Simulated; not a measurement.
# O12Te2Se2K2F2S2, PBE: a self-consistent calculation at fixed positions

Program: an electronic-structure code (development build), plane waves with its own PAW datasets. The cell is a stack of two films. It was generated, and needn't be a real material.

## Input

Lengths are in Å, energies in eV and positions fractional. Keys for the starting density, mixing and convergence are left out.

```yaml
crystal:
  lattice:
    - [4.550872, 0.057245, -0.097182]
    - [-2.247067, -8.291493, 0.005831]
    - [-0.231112, 0.054319, 10.981035]
  atoms:
    - { symbol: O, position: [0.475879, 0.035786, 0.139449] }
    - { symbol: Te, position: [0.398935, 0.903851, 0.300899] }
    - { symbol: O, position: [0.84088, 0.117969, 0.363098] }
    - { symbol: O, position: [0.75208, 0.813645, 0.270986] }
    - { symbol: O, position: [0.318319, 0.76078, 0.436965] }
    - { symbol: O, position: [0.968404, 0.350815, 0.121709] }
    - { symbol: Se, position: [0.859207, 0.314214, 0.411715] }
    - { symbol: Te, position: [0.751239, 0.582012, 0.192884] }
    - { symbol: O, position: [0.182748, 0.657428, 0.222837] }
    - { symbol: O, position: [0.817714, 0.706866, 0.041323] }
    - { symbol: O, position: [0.656045, 0.41142, 0.33117] }
    - { symbol: Se, position: [0.784796, 0.149629, 0.065873] }
    - { symbol: O, position: [0.850033, 0.735605, 0.790409] }
    - { symbol: O, position: [0.203317, 0.31063, 0.853448] }
    - { symbol: O, position: [0.273872, 0.483869, 0.649523] }
    - { symbol: O, position: [0.949556, 0.913664, 0.594889] }
    - { symbol: K, position: [0.818707, 0.595844, 0.512857] }
    - { symbol: K, position: [0.32854, 0.61243, 0.930806] }
    - { symbol: F, position: [0.335327, 0.92791, 0.77647] }
    - { symbol: F, position: [0.797747, 0.276581, 0.652926] }
    - { symbol: S, position: [0.967447, 0.901478, 0.754935] }
    - { symbol: S, position: [0.148183, 0.29954, 0.680632] }
kpoints:
  mp_grid: { grid: [4, 2, 2], shift: [0.0, 0.5, 0.5] }
magnetization:
  spin_polarized: false
scf:
  occupations: { method: fermi_dirac }
  lower_state_search: "off"
hamiltonian:
  pseudopotentials: { kind: paw }
  xc: pbe
basis:
  ecutwfc: 420
```

## Result

- Free energy: -38185.4571 eV per cell, -1735.7026 eV per atom (its zero depends on the PAW datasets)
- Energy extrapolated to zero smearing: -38185.2706 eV per cell
- Valence electrons: 180
- k-points at the start of the run: 8
- Spin: not polarised

Electrons near each atom are the smooth valence density's integral over a sphere (radii in Å: O 0.95, Te 1.40, Se 1.40, K 1.40, F 0.96, S 1.32). The spheres may overlap, only waves up to 11 Å⁻¹ are summed, and the values aren't ionic charges.

| Atom | Electrons |
|---|---|
| O 1 | 5.72 |
| Te 2 | 14.24 |
| O 3 | 5.60 |
| O 4 | 5.63 |
| O 5 | 5.57 |
| O 6 | 5.54 |
| Se 7 | 16.13 |
| Te 8 | 14.37 |
| O 9 | 5.67 |
| O 10 | 5.56 |
| O 11 | 5.84 |
| Se 12 | 15.59 |
| O 13 | 5.92 |
| O 14 | 5.43 |
| O 15 | 5.73 |
| O 16 | 5.50 |
| K 17 | 7.92 |
| K 18 | 7.88 |
| F 19 | 6.76 |
| F 20 | 6.81 |
| S 21 | 7.41 |
| S 22 | 6.84 |

Long-wave Fourier components of the smooth valence density, as its integral over the cell times exp(-iG·r), in electrons:

| h k l | d, Å | Re | Im |
|---|---|---|---|
| 0 0 1 | 10.973 | -5.67 | -30.6 |
| 0 1 0 | 8.262 | -6.94 | 5.57 |
| 0 1 -1 | 6.634 | -1.07 | 2.16 |
| 0 1 1 | 6.567 | 8.97 | 3.89 |
| 0 0 2 | 5.487 | -20.6 | -3.64 |
| 0 1 -2 | 4.593 | -2.81 | -19.4 |
| 0 1 2 | 4.548 | -14.2 | -14.1 |
| 1 -1 0 | 4.396 | -28.7 | 8.08 |
| 1 0 0 | 4.374 | 16.7 | 30.6 |
| 1 -1 -1 | 4.135 | 12.3 | -22.4 |
| 0 2 0 | 4.131 | -13.7 | 5.28 |
| 1 0 -1 | 4.126 | -35.0 | -13.3 |
| 1 -1 1 | 4.028 | 3.39 | 34.5 |
| 1 0 1 | 4.004 | 21.6 | 8.79 |

This state isn't known to be the ground state.
